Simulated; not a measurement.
# As4K4Pd2, PBE: a self-consistent calculation at fixed positions

Program: an electronic-structure code (development build), plane waves with its own PAW datasets. The cell is a known structure type with other elements put in, at an estimated volume. It was generated, and needn't be a real material.

## Input

Lengths are in Å, energies in eV and positions fractional. Keys for the starting density, mixing and convergence are left out.

```yaml
crystal:
  lattice:
    - [6.556974, 0.0, 0.0]
    - [3.278487, -7.169853, 0.0]
    - [0.0, 0.0, -6.087513]
  atoms:
    - { symbol: As, position: [0.2822, 0.7764, 0.75] }
    - { symbol: As, position: [0.7178, 0.2236, 0.25] }
    - { symbol: As, position: [0.0586, 0.2236, 0.25] }
    - { symbol: As, position: [0.9414, 0.7764, 0.75] }
    - { symbol: K, position: [0.4194, 0.1612, 0.75] }
    - { symbol: K, position: [0.5806, 0.8388, 0.25] }
    - { symbol: Pd, position: [0.0, 0.0, 0.0] }
    - { symbol: Pd, position: [0.0, 0.0, 0.5] }
    - { symbol: K, position: [0.7118, 0.5764, 0.75] }
    - { symbol: K, position: [0.2882, 0.4236, 0.25] }
kpoints:
  mp_grid: { grid: [3, 3, 3], shift: [0.0, 0.5, 0.5] }
magnetization:
  spin_polarized: false
scf:
  occupations: { method: fermi_dirac }
  lower_state_search: "off"
hamiltonian:
  pseudopotentials: { kind: paw }
  xc: pbe
basis:
  ecutwfc: 420
```

## Result

- Free energy: -39522.6802 eV per cell, -3952.2680 eV per atom (its zero depends on the PAW datasets)
- Energy extrapolated to zero smearing: -39522.6764 eV per cell
- Valence electrons: 132
- k-points at the start of the run: 8
- Spin: not polarised

Electrons near each atom are the smooth valence density's integral over a sphere (radii in Å: As 1.40, K 1.40, Pd 1.40). The spheres may overlap, only waves up to 11 Å⁻¹ are summed, and the values aren't ionic charges.

| Atom | Electrons |
|---|---|
| As 1 | 14.39 |
| As 2 | 14.39 |
| As 3 | 14.39 |
| As 4 | 14.39 |
| K 5 | 7.82 |
| K 6 | 7.82 |
| Pd 7 | 17.44 |
| Pd 8 | 17.44 |
| K 9 | 8.04 |
| K 10 | 8.04 |

Long-wave Fourier components of the smooth valence density, as its integral over the cell times exp(-iG·r), in electrons:

| h k l | d, Å | Re | Im |
|---|---|---|---|
| 0 1 0 | 7.170 | 36.9 | 0.00 |
| 1 0 0 | 5.963 | 35.3 | 0.00 |
| 1 1 0 | 5.963 | 35.3 | 0.00 |
| 0 1 1 | 4.641 | -44.2 | 0.00 |
| 0 1 -1 | 4.641 | 44.2 | 0.00 |
| 1 0 1 | 4.260 | 8.60 | 0.00 |
| 1 0 -1 | 4.260 | -8.60 | 0.00 |
| 1 1 1 | 4.260 | -8.60 | 0.00 |
| 1 1 -1 | 4.260 | 8.60 | 0.00 |
| 1 2 0 | 3.862 | 23.3 | 0.00 |
| 1 -1 0 | 3.862 | 23.3 | 0.00 |
| 0 2 0 | 3.585 | -14.4 | 0.00 |
| 2 1 0 | 3.279 | 22.8 | 0.00 |
| 1 2 1 | 3.261 | -36.2 | 0.00 |

This state isn't known to be the ground state.
